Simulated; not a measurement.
# Pb2Pd2O4Fe4As4, a composed functional: a self-consistent calculation at fixed positions

Program: an electronic-structure code (development build), plane waves with its own PAW datasets. The cell is a stack of two films. It was generated, and needn't be a real material.

## Input

Lengths are in Å, energies in eV and positions fractional. Keys for the starting density, mixing and convergence are left out.

```yaml
crystal:
  lattice:
    - [5.782112, 0.032506, -0.00821]
    - [0.845056, 5.913358, 0.001172]
    - [-0.011275, 0.003093, 8.028188]
  atoms:
    - { symbol: Pb, position: [0.23167, 0.5752, 0.345464] }
    - { symbol: Pb, position: [0.721413, 0.022931, 0.339225] }
    - { symbol: Pd, position: [0.220695, 0.01931, 0.102426] }
    - { symbol: Pd, position: [0.708604, 0.499632, 0.10435] }
    - { symbol: O, position: [0.854025, 0.625789, 0.342213] }
    - { symbol: O, position: [0.387814, 0.60956, 0.106712] }
    - { symbol: O, position: [0.112839, 0.940047, 0.338121] }
    - { symbol: O, position: [0.154397, 0.342695, 0.125835] }
    - { symbol: Fe, position: [0.812767, 0.445951, 0.80684] }
    - { symbol: Fe, position: [0.795833, 0.065368, 0.630722] }
    - { symbol: Fe, position: [0.291413, 0.571715, 0.846351] }
    - { symbol: Fe, position: [0.31219, 0.949592, 0.61196] }
    - { symbol: As, position: [0.972384, 0.834958, 0.825191] }
    - { symbol: As, position: [0.590123, 0.718855, 0.623502] }
    - { symbol: As, position: [0.47415, 0.207721, 0.812414] }
    - { symbol: As, position: [0.113823, 0.356962, 0.602773] }
kpoints:
  mp_grid: { grid: [3, 3, 3], shift: [0.5, 0.5, 0.0] }
magnetization:
  spin_polarized: false
scf:
  occupations: { method: gaussian, width: 0.0631 }
  lower_state_search: "off"
hamiltonian:
  pseudopotentials: { kind: paw }
  xc:
    exchange: { pbe: { weight: 1.0, kappa: 0.943, mu: 0.2102 } }
    correlation: lyp
basis:
  ecutwfc: 420
```

## Result

- Free energy: -77274.4315 eV per cell, -4829.6520 eV per atom (its zero depends on the PAW datasets)
- Energy extrapolated to zero smearing: -77274.4097 eV per cell
- Valence electrons: 212
- k-points at the start of the run: 14
- Spin: not polarised

Electrons near each atom are the smooth valence density's integral over a sphere (radii in Å: Pb 1.40, Pd 1.40, O 0.95, Fe 1.40, As 1.40). The spheres may overlap, only waves up to 11 Å⁻¹ are summed, and the values aren't ionic charges.

| Atom | Electrons |
|---|---|
| Pb 1 | 12.24 |
| Pb 2 | 12.07 |
| Pd 3 | 17.27 |
| Pd 4 | 17.33 |
| O 5 | 5.57 |
| O 6 | 5.65 |
| O 7 | 5.61 |
| O 8 | 5.54 |
| Fe 9 | 15.69 |
| Fe 10 | 16.00 |
| Fe 11 | 15.74 |
| Fe 12 | 16.09 |
| As 13 | 14.21 |
| As 14 | 14.58 |
| As 15 | 14.16 |
| As 16 | 14.14 |

Long-wave Fourier components of the smooth valence density, as its integral over the cell times exp(-iG·r), in electrons:

| h k l | d, Å | Re | Im |
|---|---|---|---|
| 0 0 1 | 8.028 | -2.06 | 32.5 |
| 0 1 0 | 5.909 | -5.34 | 7.97 |
| 1 0 0 | 5.719 | 3.88 | -9.22 |
| 0 1 1 | 4.761 | -19.5 | -4.97 |
| 0 1 -1 | 4.757 | -29.0 | -5.77 |
| 1 0 -1 | 4.665 | 3.28 | -1.50 |
| 1 0 1 | 4.652 | -10.2 | -11.8 |
| 1 1 0 | 4.449 | 6.05 | -8.77 |
| 0 0 2 | 4.014 | -28.5 | -20.6 |
| 1 1 -1 | 3.894 | 22.7 | -4.30 |
| 1 1 1 | 3.889 | 5.60 | -10.8 |
| 1 -1 0 | 3.837 | -1.02 | -3.88 |
| 1 -1 -1 | 3.465 | 13.0 | -28.6 |
| 1 -1 1 | 3.459 | 7.47 | -43.6 |

This state isn't known to be the ground state.
